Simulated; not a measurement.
# CH4, r2SCAN: a self-consistent calculation at fixed positions

Program: an electronic-structure code (development build), plane waves with its own PAW datasets. The system is an isolated atom, molecule or cluster in a periodic box.

## Input

Lengths are in Å, energies in eV and positions fractional. Keys for the starting density, mixing and convergence are left out.

```yaml
crystal:
  lattice:
    - [11.315249, 0.0, 0.0]
    - [0.0, 11.407999, 0.0]
    - [0.0, 0.0, 10.981211]
  atoms:
    - { symbol: C, position: [0.500531038, 0.482801266, 0.501545756] }
    - { symbol: H, position: [0.573517907, 0.482573775, 0.557432944] }
    - { symbol: H, position: [0.426482093, 0.494489493, 0.560544711] }
    - { symbol: H, position: [0.503481057, 0.423014678, 0.439455289] }
    - { symbol: H, position: [0.504107428, 0.576985322, 0.452606288] }
kpoints:
  mp_grid: { grid: [1, 1, 1], shift: [0.0, 0.0, 0.0] }
magnetization:
  spin_polarized: true
scf:
  occupations: { method: fermi_dirac }
hamiltonian:
  pseudopotentials: { kind: paw }
  xc: r2scan
total_charge: 1
basis:
  ecutwfc: 500
```

## Result

- Free energy: -304.6723 eV per cell, -60.9345 eV per atom (its zero depends on the PAW datasets)
- Energy extrapolated to zero smearing: -304.6723 eV per cell
- Valence electrons: 7
- k-points at the start of the run: 1
- Spin: collinear
- Total spin moment of the cell: about 1.0 μB

Electrons near each atom are the smooth valence density's integral over a sphere (radii in Å: C 1.06, H 0.66). The spheres may overlap, only waves up to 11 Å⁻¹ are summed, and the values aren't ionic charges. The spin moments are the program's own, from other spheres that don't overlap.

| Atom | Electrons | Spin moment, μB |
|---|---|---|
| C 1 | 4.53 | 0.08 |
| H 2 | 0.94 | 0.00 |
| H 3 | 0.83 | 0.05 |
| H 4 | 1.02 | 0.01 |
| H 5 | 0.54 | 0.26 |

Long-wave Fourier components of the smooth valence density, as its integral over the cell times exp(-iG·r), in electrons:

| h k l | d, Å | Re | Im |
|---|---|---|---|
| 0 1 0 | 11.408 | -6.63 | -0.61 |
| 1 0 0 | 11.315 | -6.62 | 0.07 |
| 0 0 1 | 10.981 | -6.60 | 0.12 |
| 1 1 0 | 8.034 | 6.31 | 0.52 |
| 1 -1 0 | 8.034 | 6.23 | -0.64 |
| 0 1 1 | 7.912 | 6.22 | 0.40 |
| 0 1 -1 | 7.912 | 6.29 | 0.73 |
| 1 0 1 | 7.880 | 6.24 | -0.14 |
| 1 0 -1 | 7.880 | 6.26 | 0.01 |
| 1 1 1 | 6.484 | -5.91 | -0.36 |
| 1 1 -1 | 6.484 | -6.00 | -0.61 |
| 1 -1 1 | 6.484 | -5.91 | 0.70 |
| 1 -1 -1 | 6.484 | -5.85 | 0.49 |
| 0 2 0 | 5.704 | 5.63 | 1.09 |

This state isn't known to be the ground state.
